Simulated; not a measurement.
# HgMn2I4, r2SCAN: a self-consistent calculation at fixed positions

Program: an electronic-structure code (development build), plane waves with its own PAW datasets. The cell is a known structure type with other elements put in, at an estimated volume. It was generated, and needn't be a real material.

## Input

Lengths are in Å, energies in eV and positions fractional. Keys for the starting density, mixing and convergence are left out.

```yaml
crystal:
  lattice:
    - [6.016722, 0.0, 0.0]
    - [0.0, 6.016722, 0.0]
    - [0.0, 0.0, 6.07115]
  atoms:
    - { symbol: Hg, position: [0.0, 0.0, 0.0] }
    - { symbol: Mn, position: [0.0, 0.5, 0.5] }
    - { symbol: Mn, position: [0.5, 0.0, 0.5] }
    - { symbol: I, position: [0.255, 0.255, 0.275] }
    - { symbol: I, position: [0.255, 0.745, 0.725] }
    - { symbol: I, position: [0.745, 0.745, 0.275] }
    - { symbol: I, position: [0.745, 0.255, 0.725] }
kpoints:
  mp_grid: { grid: [3, 3, 3], shift: [0.5, 0.5, 0.0] }
magnetization:
  spin_polarized: false
scf:
  occupations: { method: methfessel_paxton, width: 0.0249 }
  lower_state_search: "off"
hamiltonian:
  pseudopotentials: { kind: paw }
  xc: r2scan
basis:
  ecutwfc: 500
```

## Result

- Free energy: -51743.3482 eV per cell, -7391.9069 eV per atom (its zero depends on the PAW datasets)
- Energy extrapolated to zero smearing: -51743.3487 eV per cell
- Valence electrons: 118
- k-points at the start of the run: 6
- Spin: not polarised

Electrons near each atom are the smooth valence density's integral over a sphere (radii in Å: Hg 1.40, Mn 1.40, I 1.40). The spheres may overlap, only waves up to 11 Å⁻¹ are summed, and the values aren't ionic charges.

| Atom | Electrons |
|---|---|
| Hg 1 | 18.73 |
| Mn 2 | 14.56 |
| Mn 3 | 14.56 |
| I 4 | 15.21 |
| I 5 | 15.21 |
| I 6 | 15.21 |
| I 7 | 15.21 |

Long-wave Fourier components of the smooth valence density, as its integral over the cell times exp(-iG·r), in electrons:

| h k l | d, Å | Re | Im |
|---|---|---|---|
| 0 0 1 | 6.071 | -18.7 | 0.00 |
| 0 1 0 | 6.017 | 15.7 | 0.00 |
| 1 0 0 | 6.017 | 15.7 | 0.00 |
| 0 1 1 | 4.274 | 15.8 | 0.00 |
| 0 1 -1 | 4.274 | 15.8 | 0.00 |
| 1 0 1 | 4.274 | 15.8 | 0.00 |
| 1 0 -1 | 4.274 | 15.8 | 0.00 |
| 1 1 0 | 4.255 | -8.95 | 0.00 |
| 1 -1 0 | 4.255 | -8.95 | 0.00 |
| 1 1 1 | 3.484 | 36.6 | 44.7 |
| 1 1 -1 | 3.484 | 36.6 | -44.7 |
| 1 -1 1 | 3.484 | 36.6 | -44.7 |
| 1 -1 -1 | 3.484 | 36.6 | 44.7 |
| 0 0 2 | 3.036 | -5.16 | 0.00 |

This state isn't known to be the ground state.
